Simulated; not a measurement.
# Fe2Se5P2, BLYP +U: a self-consistent calculation at fixed positions

Program: an electronic-structure code (development build), plane waves with its own PAW datasets. The cell is a crystal's, with a point defect. It was generated, and needn't be a real material.

## Input

Lengths are in Å, energies in eV and positions fractional. Keys for the starting density, mixing and convergence are left out.

```yaml
crystal:
  lattice:
    - [6.175656, 0.023705, -0.035424]
    - [3.067281, -5.337487, -0.078201]
    - [2.10317, -0.067637, -6.659557]
  atoms:
    - { symbol: Fe, position: [0.34754, 0.32503, 0.012062], spin: 4.0 }
    - { symbol: Fe, position: [0.662002, 0.664906, 0.99941], spin: 4.0 }
    - { symbol: Se, position: [0.747648, 0.000938, 0.748674] }
    - { symbol: P, position: [0.066607, 0.990407, 0.831618] }
    - { symbol: P, position: [0.94171, 0.012605, 0.179038] }
    - { symbol: Se, position: [0.403864, 0.666811, 0.753034] }
    - { symbol: Se, position: [0.914995, 0.663328, 0.245417] }
    - { symbol: Se, position: [0.585102, 0.342018, 0.249833] }
    - { symbol: Se, position: [0.08286, 0.33934, 0.757916] }
kpoints:
  mp_grid: { grid: [4, 4, 3], shift: [0.0, 0.5, 0.5] }
magnetization:
  spin_polarized: true
scf:
  occupations: { method: fermi_dirac }
hamiltonian:
  pseudopotentials: { kind: paw }
  xc: blyp
  hubbard:
    projectors: all-electron-ortho-atomic
    sites: [{ species: Fe, l: d, u_eff: 4.61 }]
    double_counting: amf
basis:
  ecutwfc: 420
```

## Result

- Free energy: -37901.7754 eV per cell, -4211.3084 eV per atom (its zero depends on the PAW datasets)
- Energy extrapolated to zero smearing: -37901.7753 eV per cell
- Valence electrons: 122
- k-points at the start of the run: 24
- Spin: collinear
- Total spin moment of the cell: about 0.0 μB

Electrons near each atom are the smooth valence density's integral over a sphere (radii in Å: Fe 1.40, Se 1.40, P 1.39). The spheres may overlap, only waves up to 11 Å⁻¹ are summed, and the values aren't ionic charges. The spin moments are the program's own, from other spheres that don't overlap.

| Atom | Electrons | Spin moment, μB |
|---|---|---|
| Fe 1 | 15.09 | 0.02 |
| Fe 2 | 15.13 | -0.01 |
| Se 3 | 15.15 | 0.00 |
| P 4 | 5.35 | 0.00 |
| P 5 | 4.91 | 0.00 |
| Se 6 | 15.32 | 0.00 |
| Se 7 | 15.13 | 0.01 |
| Se 8 | 15.25 | -0.01 |
| Se 9 | 15.17 | 0.00 |

Long-wave Fourier components of the smooth valence density, as its integral over the cell times exp(-iG·r), in electrons:

| h k l | d, Å | Re | Im |
|---|---|---|---|
| 0 0 1 | 6.646 | 34.2 | 13.4 |
| 0 1 0 | 5.348 | -21.9 | -0.05 |
| 1 0 0 | 5.183 | -8.49 | 13.5 |
| 1 1 0 | 5.121 | -6.15 | 13.8 |
| 1 1 1 | 4.744 | 3.24 | -0.36 |
| 1 0 1 | 4.724 | 4.40 | 0.72 |
| 0 1 1 | 4.214 | -12.0 | 13.2 |
| 0 1 -1 | 4.121 | -9.52 | -13.9 |
| 1 0 -1 | 3.653 | -24.9 | -0.58 |
| 1 1 -1 | 3.601 | -21.9 | -0.56 |
| 0 0 2 | 3.323 | -36.2 | -0.76 |
| 1 1 2 | 3.227 | -9.43 | -10.9 |
| 1 0 2 | 3.200 | -14.0 | -9.17 |
| 1 -1 0 | 3.068 | 25.0 | 9.49 |

This state isn't known to be the ground state.
